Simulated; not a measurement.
# F2Sr2Se2Cu2, r2SCAN: a self-consistent calculation at fixed positions

Program: an electronic-structure code (development build), plane waves with its own PAW datasets. The cell matches entry 1528748 of the Crystallography Open Database, at 1.043 times its volume per atom.

## Input

Lengths are in Å, energies in eV and positions fractional. Keys for the starting density, mixing and convergence are left out.

```yaml
crystal:
  lattice:
    - [4.12022732, 0.0, 0.0]
    - [0.0, 4.12022732, 0.0]
    - [0.0, 0.0, 8.9665395]
  atoms:
    - { symbol: F, position: [0.25, 0.75, 0.5] }
    - { symbol: F, position: [0.75, 0.25, 0.5] }
    - { symbol: Sr, position: [0.25, 0.25, 0.1601] }
    - { symbol: Sr, position: [0.75, 0.75, 0.8399] }
    - { symbol: Se, position: [0.25, 0.25, 0.6708] }
    - { symbol: Se, position: [0.75, 0.75, 0.3292] }
    - { symbol: Cu, position: [0.25, 0.75, 0.0] }
    - { symbol: Cu, position: [0.75, 0.25, 0.0] }
kpoints:
  mp_grid: { grid: [5, 5, 2], shift: [0.5, 0.5, 0.5] }
magnetization:
  spin_polarized: false
scf:
  occupations: { method: fermi_dirac }
  lower_state_search: "off"
hamiltonian:
  pseudopotentials: { kind: paw }
  xc: r2scan
basis:
  ecutwfc: 500
```

## Result

- Free energy: -32941.3932 eV per cell, -4117.6742 eV per atom (its zero depends on the PAW datasets)
- Energy extrapolated to zero smearing: -32941.2466 eV per cell
- Valence electrons: 104
- k-points at the start of the run: 6
- Spin: not polarised

Electrons near each atom are the smooth valence density's integral over a sphere (radii in Å: F 0.96, Sr 1.40, Se 1.40, Cu 1.40). The spheres may overlap, only waves up to 11 Å⁻¹ are summed, and the values aren't ionic charges.

| Atom | Electrons |
|---|---|
| F 1 | 6.59 |
| F 2 | 6.59 |
| Sr 3 | 8.39 |
| Sr 4 | 8.39 |
| Se 5 | 14.65 |
| Se 6 | 14.65 |
| Cu 7 | 18.70 |
| Cu 8 | 18.70 |

Long-wave Fourier components of the smooth valence density, as its integral over the cell times exp(-iG·r), in electrons:

| h k l | d, Å | Re | Im |
|---|---|---|---|
| 0 0 1 | 8.966 | 18.0 | 0.00 |
| 0 0 2 | 4.483 | 25.9 | 0.00 |
| 0 1 1 | 3.744 | 11.8 | 0.00 |
| 0 1 -1 | 3.744 | -11.8 | 0.00 |
| 1 0 1 | 3.744 | 11.8 | 0.00 |
| 1 0 -1 | 3.744 | -11.8 | 0.00 |
| 0 1 2 | 3.034 | -26.6 | 0.00 |
| 0 1 -2 | 3.034 | 26.6 | 0.00 |
| 1 0 2 | 3.034 | -26.6 | 0.00 |
| 1 0 -2 | 3.034 | 26.6 | 0.00 |
| 0 0 3 | 2.989 | 30.5 | 0.00 |
| 1 1 0 | 2.913 | 9.60 | 0.00 |
| 1 -1 0 | 2.913 | -9.60 | 0.00 |
| 1 1 1 | 2.771 | 22.7 | 0.00 |

This state isn't known to be the ground state.
